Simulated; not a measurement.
# SnTaAu, BLYP: a self-consistent calculation at fixed positions

Program: an electronic-structure code (development build), plane waves with its own PAW datasets. The cell is a known structure type with other elements put in, then strained and with its atoms displaced. It was generated, and needn't be a real material.

## Input

Lengths are in Å, energies in eV and positions fractional. Keys for the starting density, mixing and convergence are left out.

```yaml
crystal:
  lattice:
    - [-0.05104, 3.162208, 3.156771]
    - [3.020395, -0.026881, 3.132612]
    - [2.98209, 3.099745, 0.011423]
  atoms:
    - { symbol: Sn, position: [0.007555, 0.982178, 0.003915] }
    - { symbol: Ta, position: [0.4921, 0.534662, 0.457088] }
    - { symbol: Au, position: [0.237932, 0.262316, 0.255491] }
kpoints:
  mp_grid: { grid: [5, 5, 5], shift: [0.0, 0.0, 0.5] }
magnetization:
  spin_polarized: false
scf:
  occupations: { method: fermi_dirac, width: 0.122 }
  lower_state_search: "off"
hamiltonian:
  pseudopotentials: { kind: paw }
  xc: blyp
basis:
  ecutwfc: 420
```

## Result

- Free energy: -29170.4217 eV per cell, -9723.4739 eV per atom (its zero depends on the PAW datasets)
- Energy extrapolated to zero smearing: -29170.3194 eV per cell
- Valence electrons: 46
- k-points at the start of the run: 63
- Spin: not polarised

Electrons near each atom are the smooth valence density's integral over a sphere (radii in Å: Sn 1.40, Ta 1.40, Au 1.40). The spheres may overlap, only waves up to 11 Å⁻¹ are summed, and the values aren't ionic charges.

| Atom | Electrons |
|---|---|
| Sn 1 | 12.58 |
| Ta 2 | 11.26 |
| Au 3 | 18.39 |

Long-wave Fourier components of the smooth valence density, as its integral over the cell times exp(-iG·r), in electrons:

| h k l | d, Å | Re | Im |
|---|---|---|---|
| 1 0 0 | 3.635 | 2.50 | -14.3 |
| 0 1 0 | 3.598 | 0.58 | -10.6 |
| 1 1 1 | 3.555 | 2.01 | 12.9 |
| 0 0 1 | 3.538 | 1.33 | -15.6 |
| 1 0 1 | 3.143 | 2.87 | 1.09 |
| 1 1 0 | 3.139 | 3.12 | -0.61 |
| 0 1 1 | 3.026 | 3.09 | 2.39 |
| 2 1 1 | 2.234 | 18.6 | 0.93 |
| 1 -1 0 | 2.212 | 18.0 | 1.43 |
| 0 1 -1 | 2.209 | 17.8 | -1.50 |
| 1 0 -1 | 2.183 | 17.8 | -0.14 |
| 1 2 1 | 2.174 | 17.7 | -0.51 |
| 1 1 2 | 2.149 | 17.3 | 0.97 |
| 2 0 1 | 1.911 | 1.17 | 4.63 |

This state isn't known to be the ground state.
